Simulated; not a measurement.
# Sn4Ir2, r2SCAN: a self-consistent calculation at fixed positions

Program: an electronic-structure code (development build), plane waves with its own PAW datasets. The cell is a known structure type with other elements put in, then strained and with its atoms displaced. It was generated, and needn't be a real material.

## Input

Lengths are in Å, energies in eV and positions fractional. Keys for the starting density, mixing and convergence are left out.

```yaml
crystal:
  lattice:
    - [-3.324547, 3.375567, 2.980072]
    - [3.198158, -3.313937, 2.769067]
    - [3.165012, 3.154403, -2.910907]
  atoms:
    - { symbol: Sn, position: [0.661467, 0.159094, 0.83967] }
    - { symbol: Sn, position: [0.169021, 0.336088, 0.497975] }
    - { symbol: Sn, position: [0.322211, 0.834168, 0.153996] }
    - { symbol: Sn, position: [0.821071, 0.653697, 0.488753] }
    - { symbol: Ir, position: [0.236313, 0.24922, 0.994917] }
    - { symbol: Ir, position: [0.745117, 0.740947, 0.999183] }
kpoints:
  mp_grid: { grid: [4, 4, 4], shift: [0.0, 0.5, 0.5] }
magnetization:
  spin_polarized: false
scf:
  occupations: { method: fermi_dirac }
  lower_state_search: "off"
hamiltonian:
  pseudopotentials: { kind: paw }
  xc: r2scan
basis:
  ecutwfc: 500
```

## Result

- Free energy: -48052.9065 eV per cell, -8008.8178 eV per atom (its zero depends on the PAW datasets)
- Energy extrapolated to zero smearing: -48052.8794 eV per cell
- Valence electrons: 90
- k-points at the start of the run: 32
- Spin: not polarised

Electrons near each atom are the smooth valence density's integral over a sphere (radii in Å: Sn 1.40, Ir 1.40). The spheres may overlap, only waves up to 11 Å⁻¹ are summed, and the values aren't ionic charges.

| Atom | Electrons |
|---|---|
| Sn 1 | 12.29 |
| Sn 2 | 12.34 |
| Sn 3 | 12.28 |
| Sn 4 | 12.33 |
| Ir 5 | 16.13 |
| Ir 6 | 16.13 |

Long-wave Fourier components of the smooth valence density, as the integral over the cell of the density times exp(-iG·r), in electrons:

| h k l | d, Å | Re | Im |
|---|---|---|---|
| 1 -1 0 | 4.666 | 16.1 | 0.08 |
| 0 0 1 | 4.444 | 16.9 | -0.16 |
| 1 0 -1 | 4.356 | -0.07 | 0.43 |
| 1 0 0 | 4.354 | 0.24 | -0.17 |
| 0 1 -1 | 4.269 | 0.92 | -0.13 |
| 0 1 0 | 4.171 | -1.07 | -0.15 |
| 1 -1 1 | 3.261 | 2.32 | 0.11 |
| 1 -1 -1 | 3.176 | 4.38 | 0.44 |
| 1 1 -1 | 2.872 | 12.0 | -0.21 |
| 2 -1 0 | 2.674 | 22.6 | 1.09 |
| 2 -1 -1 | 2.650 | -20.6 | -0.20 |
| 1 -2 1 | 2.592 | 18.0 | 0.25 |
| 0 1 -2 | 2.552 | -21.6 | 0.61 |
| 1 0 -2 | 2.549 | 21.0 | -0.21 |

This state isn't known to be the ground state.
